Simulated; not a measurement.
# Mn2Ir2Fe6Ga2, PBE: a self-consistent calculation at fixed positions

Program: an electronic-structure code (development build), plane waves with its own PAW datasets. The cell is a stack of two films. It was generated, and needn't be a real material.

## Input

Lengths are in Å, energies in eV and positions fractional. Keys for the starting density, mixing and convergence are left out.

```yaml
crystal:
  lattice:
    - [3.613154, -0.02098, 0.045041]
    - [0.021588, -3.944851, -0.091638]
    - [0.14769, 0.292028, 12.29433]
  atoms:
    - { symbol: Mn, position: [0.135701, 0.010178, 0.083134] }
    - { symbol: Mn, position: [0.124232, 0.504998, 0.224331] }
    - { symbol: Ir, position: [0.599898, 0.516571, 0.086229] }
    - { symbol: Ir, position: [0.720839, 0.01957, 0.252915] }
    - { symbol: Fe, position: [0.677604, 0.276896, 0.463498] }
    - { symbol: Fe, position: [0.744402, 0.317069, 0.721144] }
    - { symbol: Fe, position: [0.244774, 0.838635, 0.439872] }
    - { symbol: Fe, position: [0.209596, 0.798623, 0.745237] }
    - { symbol: Fe, position: [0.73939, 0.794771, 0.593691] }
    - { symbol: Fe, position: [0.75132, 0.835073, 0.889696] }
    - { symbol: Ga, position: [0.231134, 0.354367, 0.575042] }
    - { symbol: Ga, position: [0.176885, 0.290123, 0.881667] }
kpoints:
  mp_grid: { grid: [5, 5, 2], shift: [0.0, 0.5, 0.0] }
magnetization:
  spin_polarized: false
scf:
  occupations: { method: fermi_dirac }
  lower_state_search: "off"
hamiltonian:
  pseudopotentials: { kind: paw }
  xc: pbe
basis:
  ecutwfc: 420
```

## Result

- Free energy: -66109.9853 eV per cell, -5509.1654 eV per atom (its zero depends on the PAW datasets)
- Energy extrapolated to zero smearing: -66109.5006 eV per cell
- Valence electrons: 186
- k-points at the start of the run: 26
- Spin: not polarised

Electrons near each atom are the smooth valence density's integral over a sphere (radii in Å: Mn 1.40, Ir 1.40, Fe 1.40, Ga 1.40). The spheres may overlap, only waves up to 11 Å⁻¹ are summed, and the values aren't ionic charges.

| Atom | Electrons |
|---|---|
| Mn 1 | 14.55 |
| Mn 2 | 14.79 |
| Ir 3 | 15.92 |
| Ir 4 | 15.83 |
| Fe 5 | 15.94 |
| Fe 6 | 15.72 |
| Fe 7 | 15.55 |
| Fe 8 | 15.76 |
| Fe 9 | 15.85 |
| Fe 10 | 15.55 |
| Ga 11 | 12.73 |
| Ga 12 | 12.17 |

Long-wave Fourier components of the smooth valence density, as its integral over the cell times exp(-iG·r), in electrons:

| h k l | d, Å | Re | Im |
|---|---|---|---|
| 0 0 1 | 12.281 | -7.20 | 8.06 |
| 0 0 2 | 6.141 | -2.29 | -15.1 |
| 0 0 3 | 4.094 | -25.3 | -3.08 |
| 0 1 0 | 3.941 | 4.63 | 3.63 |
| 0 1 -1 | 3.805 | 4.22 | 4.39 |
| 0 1 1 | 3.702 | -3.70 | 0.96 |
| 1 0 0 | 3.612 | 6.74 | 6.93 |
| 1 0 1 | 3.489 | 3.65 | -0.93 |
| 1 0 -1 | 3.442 | 12.0 | -4.91 |
| 0 1 -2 | 3.390 | 3.49 | -16.6 |
| 0 1 2 | 3.248 | 1.97 | 11.9 |
| 1 0 2 | 3.148 | -9.40 | -1.65 |
| 1 0 -2 | 3.080 | -14.4 | -3.24 |
| 0 0 4 | 3.070 | 4.62 | 6.63 |

This state isn't known to be the ground state.
